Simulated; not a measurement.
# Lu, HSE06 with spin-orbit coupling: a self-consistent calculation at fixed positions

Program: an electronic-structure code (development build), plane waves with its own PAW datasets. The cell is a known structure type with other elements put in, at an estimated volume. It was generated, and needn't be a real material.

## Input

Lengths are in Å, energies in eV and positions fractional. Keys for the starting density, mixing and convergence are left out.

```yaml
crystal:
  lattice:
    - [0.0, 2.791137, 2.791137]
    - [2.791137, 0.0, 2.791137]
    - [2.791137, 2.791137, 0.0]
  atoms:
    - { symbol: Lu, position: [0.0, 0.0, 0.0] }
kpoints:
  mp_grid: { grid: [3, 3, 3], shift: [0, 0, 0] }
magnetization:
  noncollinear: true
  spin_orbit: true
scf:
  occupations: { method: fermi_dirac }
hamiltonian:
  pseudopotentials: { kind: paw_fr }
  xc: hse06
basis:
  ecutwfc: 420
```

## Result

The hybrid ran on the mesh above. Its free energy and density were then corrected to a 6×6×6 mesh, by adding the change that a PBE run showed between the two meshes.

- Free energy: -14733.0009 eV per cell, -14733.0009 eV per atom (its zero depends on the PAW datasets)
- Valence electrons: 25
- k-points at the start of the run: 4
- Spin: spinor wavefunctions, with every site's spin moment under 0.01 μB

Electrons near each atom are the smooth valence density's integral over a sphere (radii in Å: Lu 1.40). The spheres may overlap, only waves up to 11 Å⁻¹ are summed, and the values aren't ionic charges.

| Atom | Electrons |
|---|---|
| Lu 1 | 22.51 |

Long-wave Fourier components of the smooth valence density, as its integral over the cell times exp(-iG·r), in electrons:

| h k l | d, Å | Re | Im |
|---|---|---|---|
| 0 0 1 | 3.223 | 17.7 | 0.00 |
| 0 1 0 | 3.223 | 17.7 | 0.00 |
| 1 0 0 | 3.223 | 17.7 | 0.00 |
| 1 1 1 | 3.223 | 17.7 | 0.00 |
| 0 1 1 | 2.791 | 16.4 | 0.00 |
| 1 0 1 | 2.791 | 16.4 | 0.00 |
| 1 1 0 | 2.791 | 16.4 | 0.00 |
| 1 -1 0 | 1.974 | 12.5 | 0.00 |
| 0 1 -1 | 1.974 | 12.5 | 0.00 |
| 1 0 -1 | 1.974 | 12.5 | 0.00 |
| 1 2 1 | 1.974 | 12.5 | 0.00 |
| 2 1 1 | 1.974 | 12.5 | 0.00 |
| 1 1 2 | 1.974 | 12.5 | 0.00 |
| 0 1 2 | 1.683 | 10.3 | 0.00 |

This state isn't known to be the ground state.
